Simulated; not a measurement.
# Ba4As4Cu2, revPBE: a self-consistent calculation at fixed positions

Program: an electronic-structure code (development build), plane waves with its own PAW datasets. The cell is a known structure type with other elements put in, then strained and with its atoms displaced. It was generated, and needn't be a real material.

## Input

Lengths are in Å, energies in eV and positions fractional. Keys for the starting density, mixing and convergence are left out.

```yaml
crystal:
  lattice:
    - [0.183831, -0.152388, 6.507567]
    - [6.831319, -3.271642, 3.522189]
    - [6.848051, 3.662358, -3.145618]
  atoms:
    - { symbol: Ba, position: [0.309816, 0.104767, 0.66753] }
    - { symbol: Ba, position: [0.701147, 0.967099, 0.302923] }
    - { symbol: Ba, position: [0.185832, 0.645913, 0.097222] }
    - { symbol: Ba, position: [0.728549, 0.347496, 0.938432] }
    - { symbol: As, position: [0.301729, 0.805944, 0.434267] }
    - { symbol: As, position: [0.639386, 0.196101, 0.597896] }
    - { symbol: As, position: [0.196416, 0.404304, 0.802814] }
    - { symbol: As, position: [0.82637, 0.565592, 0.213042] }
    - { symbol: Cu, position: [0.193049, 0.523317, 0.451318] }
    - { symbol: Cu, position: [0.683618, 0.57507, 0.426453] }
kpoints:
  mp_grid: { grid: [4, 3, 3], shift: [0.0, 0.0, 0.0] }
magnetization:
  spin_polarized: false
scf:
  occupations: { method: fermi_dirac }
  lower_state_search: "off"
hamiltonian:
  pseudopotentials: { kind: paw }
  xc: revpbe
basis:
  ecutwfc: 420
```

## Result

- Free energy: -56530.1474 eV per cell, -5653.0147 eV per atom (its zero depends on the PAW datasets)
- Energy extrapolated to zero smearing: -56530.0368 eV per cell
- Valence electrons: 138
- k-points at the start of the run: 19
- Spin: not polarised

Electrons near each atom are the smooth valence density's integral over a sphere (radii in Å: Ba 1.40, As 1.40, Cu 1.40). The spheres may overlap, only waves up to 11 Å⁻¹ are summed, and the values aren't ionic charges.

| Atom | Electrons |
|---|---|
| Ba 1 | 7.52 |
| Ba 2 | 7.43 |
| Ba 3 | 7.44 |
| Ba 4 | 7.39 |
| As 5 | 14.04 |
| As 6 | 14.12 |
| As 7 | 14.04 |
| As 8 | 14.27 |
| Cu 9 | 18.88 |
| Cu 10 | 18.57 |

Long-wave Fourier components of the smooth valence density, as its integral over the cell times exp(-iG·r), in electrons:

| h k l | d, Å | Re | Im |
|---|---|---|---|
| 0 1 1 | 6.822 | 44.5 | 2.62 |
| 0 0 1 | 6.213 | -42.0 | -13.2 |
| 1 1 0 | 6.000 | -8.48 | 7.95 |
| 0 1 0 | 5.922 | -43.2 | 5.12 |
| 1 0 -1 | 5.737 | -2.75 | 11.3 |
| 1 1 -1 | 4.806 | 10.3 | 0.23 |
| 1 0 0 | 4.574 | -5.46 | -2.90 |
| 1 1 1 | 3.951 | -20.5 | -0.31 |
| 1 2 0 | 3.929 | 35.9 | 5.75 |
| 1 0 -2 | 3.929 | -20.1 | -8.59 |
| 0 1 2 | 3.884 | -25.3 | -11.8 |
| 1 2 1 | 3.831 | -12.8 | -5.71 |
| 0 2 1 | 3.674 | -25.3 | 1.49 |
| 1 -1 -1 | 3.664 | 18.2 | -2.74 |

This state isn't known to be the ground state.
